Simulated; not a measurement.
# F6K2Ir, r2SCAN: a self-consistent calculation at fixed positions

Program: an electronic-structure code (development build), plane waves with its own PAW datasets. The cell is strained, with displaced atoms. It was generated, and needn't be a real material.

## Input

Lengths are in Å, energies in eV and positions fractional. Keys for the starting density, mixing and convergence are left out.

```yaml
crystal:
  lattice:
    - [5.796074, 0.016746, 0.008323]
    - [-2.883534, 5.124534, 0.01191]
    - [0.006687, 0.014909, 4.750108]
  atoms:
    - { symbol: F, position: [0.163196, 0.835983, 0.22578] }
    - { symbol: F, position: [0.170989, 0.33485, 0.217069] }
    - { symbol: F, position: [0.667954, 0.850731, 0.224239] }
    - { symbol: F, position: [0.843244, 0.154735, 0.781573] }
    - { symbol: F, position: [0.326741, 0.169934, 0.763999] }
    - { symbol: F, position: [0.833753, 0.671853, 0.779176] }
    - { symbol: K, position: [0.329629, 0.657685, 0.71008] }
    - { symbol: K, position: [0.667855, 0.3311, 0.291742] }
    - { symbol: Ir, position: [0.005997, 0.003738, 0.008151] }
kpoints:
  mp_grid: { grid: [4, 4, 4], shift: [0.5, 0.0, 0.5] }
magnetization:
  spin_polarized: false
scf:
  occupations: { method: fermi_dirac }
  lower_state_search: "off"
hamiltonian:
  pseudopotentials: { kind: paw }
  xc: r2scan
basis:
  ecutwfc: 500
```

## Result

- Free energy: -19896.3357 eV per cell, -2210.7040 eV per atom (its zero depends on the PAW datasets)
- Energy extrapolated to zero smearing: -19896.2124 eV per cell
- Valence electrons: 77
- k-points at the start of the run: 32
- Spin: not polarised

Electrons near each atom are the smooth valence density's integral over a sphere (radii in Å: F 0.96, K 1.40, Ir 1.40). The spheres may overlap, only waves up to 11 Å⁻¹ are summed, and the values aren't ionic charges.

| Atom | Electrons |
|---|---|
| F 1 | 6.73 |
| F 2 | 6.72 |
| F 3 | 6.71 |
| F 4 | 6.75 |
| F 5 | 6.71 |
| F 6 | 6.70 |
| K 7 | 7.80 |
| K 8 | 7.80 |
| Ir 9 | 16.31 |

Long-wave Fourier components of the smooth valence density, as the integral over the cell of the density times exp(-iG·r), in electrons:

| h k l | d, Å | Re | Im |
|---|---|---|---|
| 0 1 0 | 5.133 | 13.9 | -0.67 |
| 1 0 0 | 5.059 | 13.8 | -0.90 |
| 1 -1 0 | 5.035 | 14.1 | 0.81 |
| 0 0 1 | 4.750 | 16.0 | -0.60 |
| 0 1 1 | 3.497 | 13.2 | -1.20 |
| 0 1 -1 | 3.475 | 13.1 | 0.94 |
| 1 0 1 | 3.473 | 13.8 | -0.03 |
| 1 -1 -1 | 3.456 | 13.2 | -0.47 |
| 1 -1 1 | 3.454 | 13.3 | 1.86 |
| 1 0 -1 | 3.454 | 13.7 | -0.01 |
| 1 1 0 | 2.954 | 8.61 | 0.86 |
| 1 -2 0 | 2.939 | 8.54 | 1.60 |
| 2 -1 0 | 2.898 | 8.54 | -1.10 |
| 0 2 0 | 2.566 | -9.20 | -0.15 |

This state isn't known to be the ground state.
